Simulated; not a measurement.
# I2Mn2Br2, PBE: a self-consistent calculation at fixed positions

Program: an electronic-structure code (development build), plane waves with its own PAW datasets. The cell is a known structure type with other elements put in, at an estimated volume. It was generated, and needn't be a real material.

## Input

Lengths are in Å, energies in eV and positions fractional. Keys for the starting density, mixing and convergence are left out.

```yaml
crystal:
  lattice:
    - [4.198848, 0.0, 0.0]
    - [0.0, 3.744638, 0.0]
    - [0.0, 0.0, 8.969088]
  atoms:
    - { symbol: I, position: [0.0, 0.5, 0.113] }
    - { symbol: I, position: [0.5, 0.0, 0.887] }
    - { symbol: Mn, position: [0.0, 0.0, 0.98] }
    - { symbol: Mn, position: [0.5, 0.5, 0.02] }
    - { symbol: Br, position: [0.0, 0.0, 0.336] }
    - { symbol: Br, position: [0.5, 0.5, 0.664] }
kpoints:
  mp_grid: { grid: [4, 5, 2], shift: [0.0, 0.5, 0.0] }
magnetization:
  spin_polarized: false
scf:
  occupations: { method: fermi_dirac }
  lower_state_search: "off"
hamiltonian:
  pseudopotentials: { kind: paw }
  xc: pbe
basis:
  ecutwfc: 420
```

## Result

- Free energy: -28381.5142 eV per cell, -4730.2524 eV per atom (its zero depends on the PAW datasets)
- Energy extrapolated to zero smearing: -28381.4172 eV per cell
- Valence electrons: 78
- k-points at the start of the run: 18
- Spin: not polarised

Electrons near each atom are the smooth valence density's integral over a sphere (radii in Å: I 1.40, Mn 1.40, Br 1.40). The spheres may overlap, only waves up to 11 Å⁻¹ are summed, and the values aren't ionic charges.

| Atom | Electrons |
|---|---|
| I 1 | 15.87 |
| I 2 | 15.87 |
| Mn 3 | 15.96 |
| Mn 4 | 15.96 |
| Br 5 | 6.09 |
| Br 6 | 6.09 |

Long-wave Fourier components of the smooth valence density, as its integral over the cell times exp(-iG·r), in electrons:

| h k l | d, Å | Re | Im |
|---|---|---|---|
| 0 0 1 | 8.969 | 45.7 | 0.00 |
| 0 0 2 | 4.484 | 24.0 | 0.00 |
| 1 0 1 | 3.803 | 0.00 | -19.4 |
| 1 0 -1 | 3.803 | 0.00 | 19.4 |
| 0 1 1 | 3.456 | 0.00 | 11.1 |
| 0 1 -1 | 3.456 | 0.00 | -11.1 |
| 1 0 2 | 3.065 | 0.00 | -9.81 |
| 1 0 -2 | 3.065 | 0.00 | 9.81 |
| 0 0 3 | 2.990 | 14.8 | 0.00 |
| 0 1 2 | 2.874 | 0.00 | 28.9 |
| 0 1 -2 | 2.874 | 0.00 | -28.9 |
| 1 1 0 | 2.795 | 6.27 | 0.00 |
| 1 -1 0 | 2.795 | 6.27 | 0.00 |
| 1 1 1 | 2.668 | 3.40 | 0.00 |

This state isn't known to be the ground state.
